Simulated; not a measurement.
# CuC2N2S2, PBE with spin-orbit coupling: a self-consistent calculation at fixed positions

Program: an electronic-structure code (development build), plane waves with its own PAW datasets. The cell is strained, with displaced atoms. It was generated, and needn't be a real material.

## Input

Lengths are in Å, energies in eV and positions fractional. Keys for the starting density, mixing and convergence are left out.

```yaml
crystal:
  lattice:
    - [3.931527, -0.020622, -0.019971]
    - [1.639804, 5.117918, -0.061541]
    - [0.487192, 1.02863, 5.886885]
  atoms:
    - { symbol: Cu, position: [0.044221, 0.995694, 0.986228], spin: 1, spin_axis: [0.26649, -0.96003, -0.08559] }
    - { symbol: C, position: [0.222158, 0.493585, 0.785525] }
    - { symbol: C, position: [0.752084, 0.504717, 0.220108] }
    - { symbol: "N", position: [0.917348, 0.277339, 0.145378] }
    - { symbol: "N", position: [0.175189, 0.706604, 0.858879] }
    - { symbol: S, position: [0.339902, 0.206542, 0.705774] }
    - { symbol: S, position: [0.654714, 0.791736, 0.296083] }
kpoints:
  mp_grid: { grid: [5, 4, 3], shift: [0.5, 0.5, 0.5] }
magnetization:
  noncollinear: true
  spin_orbit: true
scf:
  occupations: { method: fermi_dirac }
hamiltonian:
  pseudopotentials: { kind: paw_fr }
  xc: pbe
basis:
  ecutwfc: 420
```

## Result

- Free energy: -9696.0039 eV per cell, -1385.1434 eV per atom (its zero depends on the PAW datasets)
- Energy extrapolated to zero smearing: -9695.9763 eV per cell
- Valence electrons: 49
- k-points at the start of the run: 60
- Spin: spinor wavefunctions
- Total spin moment of the cell: about (0.2, -0.8, -0.1) μB

Electrons near each atom are the smooth valence density's integral over a sphere (radii in Å: Cu 1.40, C 1.06, N 1.02, S 1.32). The spheres may overlap, only waves up to 11 Å⁻¹ are summed, and the values aren't ionic charges. The spin moments are the program's own, under a smooth weight round each atom that overlaps its neighbours', so an atom can show some of a neighbour's spin and they needn't add up to the total.

| Atom | Electrons | Spin moment (x, y, z), μB |
|---|---|---|
| Cu 1 | 19.18 | 0.10, -0.36, -0.03 |
| C 2 | 4.56 | 0.01, -0.04, 0.00 |
| C 3 | 4.31 | 0.01, -0.03, 0.00 |
| N 4 | 5.03 | 0.04, -0.14, -0.01 |
| N 5 | 5.26 | 0.03, -0.12, -0.01 |
| S 6 | 5.68 | 0.03, -0.10, -0.01 |
| S 7 | 5.63 | 0.02, -0.09, -0.01 |

Long-wave Fourier components of the smooth valence density, as the integral over the cell of the density times exp(-iG·r), in electrons:

| h k l | d, Å | Re | Im |
|---|---|---|---|
| 0 0 1 | 5.900 | 21.7 | 1.41 |
| 0 1 0 | 5.059 | 11.0 | 0.32 |
| 0 1 1 | 4.191 | 14.4 | 1.60 |
| 1 0 0 | 3.749 | 17.0 | -5.90 |
| 0 1 -1 | 3.565 | 12.4 | -0.71 |
| 1 1 0 | 3.549 | 12.2 | -5.03 |
| 1 1 1 | 3.243 | 7.66 | -2.17 |
| 1 0 1 | 3.199 | 31.1 | -4.56 |
| 1 0 -1 | 3.131 | 4.85 | -5.50 |
| 0 0 2 | 2.950 | 4.51 | 2.75 |
| 1 1 -1 | 2.873 | 26.2 | -5.66 |
| 0 1 2 | 2.750 | 8.50 | 2.54 |
| 1 -1 0 | 2.663 | 10.8 | -2.38 |
| 0 2 0 | 2.529 | 8.31 | 0.13 |

This state isn't known to be the ground state.
